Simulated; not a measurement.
# I6Cs2Sn, a composed functional: a self-consistent calculation at fixed positions

Program: an electronic-structure code (development build), plane waves with its own PAW datasets. The cell is strained, with displaced atoms. It was generated, and needn't be a real material.

## Input

Lengths are in Å, energies in eV and positions fractional. Keys for the starting density, mixing and convergence are left out.

```yaml
crystal:
  lattice:
    - [-0.112236, 6.150976, 5.77479]
    - [5.790688, -0.014027, 5.67658]
    - [5.797029, 6.059107, -0.020368]
  atoms:
    - { symbol: I, position: [0.736662, 0.226859, 0.249628] }
    - { symbol: I, position: [0.233694, 0.782875, 0.210525] }
    - { symbol: I, position: [0.257164, 0.747995, 0.783142] }
    - { symbol: I, position: [0.750158, 0.250487, 0.767444] }
    - { symbol: I, position: [0.298749, 0.239857, 0.707586] }
    - { symbol: I, position: [0.780275, 0.74297, 0.251719] }
    - { symbol: Cs, position: [0.247498, 0.24674, 0.229649] }
    - { symbol: Cs, position: [0.749281, 0.774656, 0.75532] }
    - { symbol: Sn, position: [0.97645, 0.96697, 0.004806] }
kpoints:
  mp_grid: { grid: [3, 3, 3], shift: [0.0, 0.5, 0.5] }
magnetization:
  spin_polarized: false
scf:
  occupations: { method: fermi_dirac }
  lower_state_search: "off"
hamiltonian:
  pseudopotentials: { kind: paw }
  xc: { exchange: { rpw86: 0.48, b88: 0.52 }, correlation: pbesol }
basis:
  ecutwfc: 420
```

## Result

- Free energy: -62872.6290 eV per cell, -6985.8477 eV per atom (its zero depends on the PAW datasets)
- Energy extrapolated to zero smearing: -62872.6138 eV per cell
- Valence electrons: 134
- k-points at the start of the run: 14
- Spin: not polarised

Electrons near each atom are the smooth valence density's integral over a sphere (radii in Å: I 1.40, Cs 1.40, Sn 1.40). The spheres may overlap, only waves up to 11 Å⁻¹ are summed, and the values aren't ionic charges.

| Atom | Electrons |
|---|---|
| I 1 | 15.08 |
| I 2 | 15.12 |
| I 3 | 15.15 |
| I 4 | 15.09 |
| I 5 | 15.07 |
| I 6 | 15.25 |
| Cs 7 | 6.66 |
| Cs 8 | 6.67 |
| Sn 9 | 12.36 |

Long-wave Fourier components of the smooth valence density, as its integral over the cell times exp(-iG·r), in electrons:

| h k l | d, Å | Re | Im |
|---|---|---|---|
| 1 0 0 | 6.921 | 10.1 | 2.09 |
| 0 0 1 | 6.784 | 17.7 | -0.76 |
| 0 1 0 | 6.766 | 18.5 | 2.08 |
| 1 1 1 | 6.747 | 22.8 | 3.44 |
| 1 0 1 | 6.111 | 28.3 | -8.75 |
| 0 1 1 | 5.848 | 27.6 | 7.20 |
| 1 1 0 | 5.735 | 27.3 | 11.7 |
| 1 -1 0 | 4.263 | -6.40 | -9.87 |
| 2 1 1 | 4.209 | -6.41 | 11.3 |
| 1 1 2 | 4.189 | -4.22 | 5.35 |
| 0 1 -1 | 4.155 | -4.96 | 11.9 |
| 1 0 -1 | 4.137 | -3.78 | 7.08 |
| 1 2 1 | 4.054 | -6.23 | 0.64 |
| 2 0 1 | 3.687 | -3.17 | 1.38 |

This state isn't known to be the ground state.
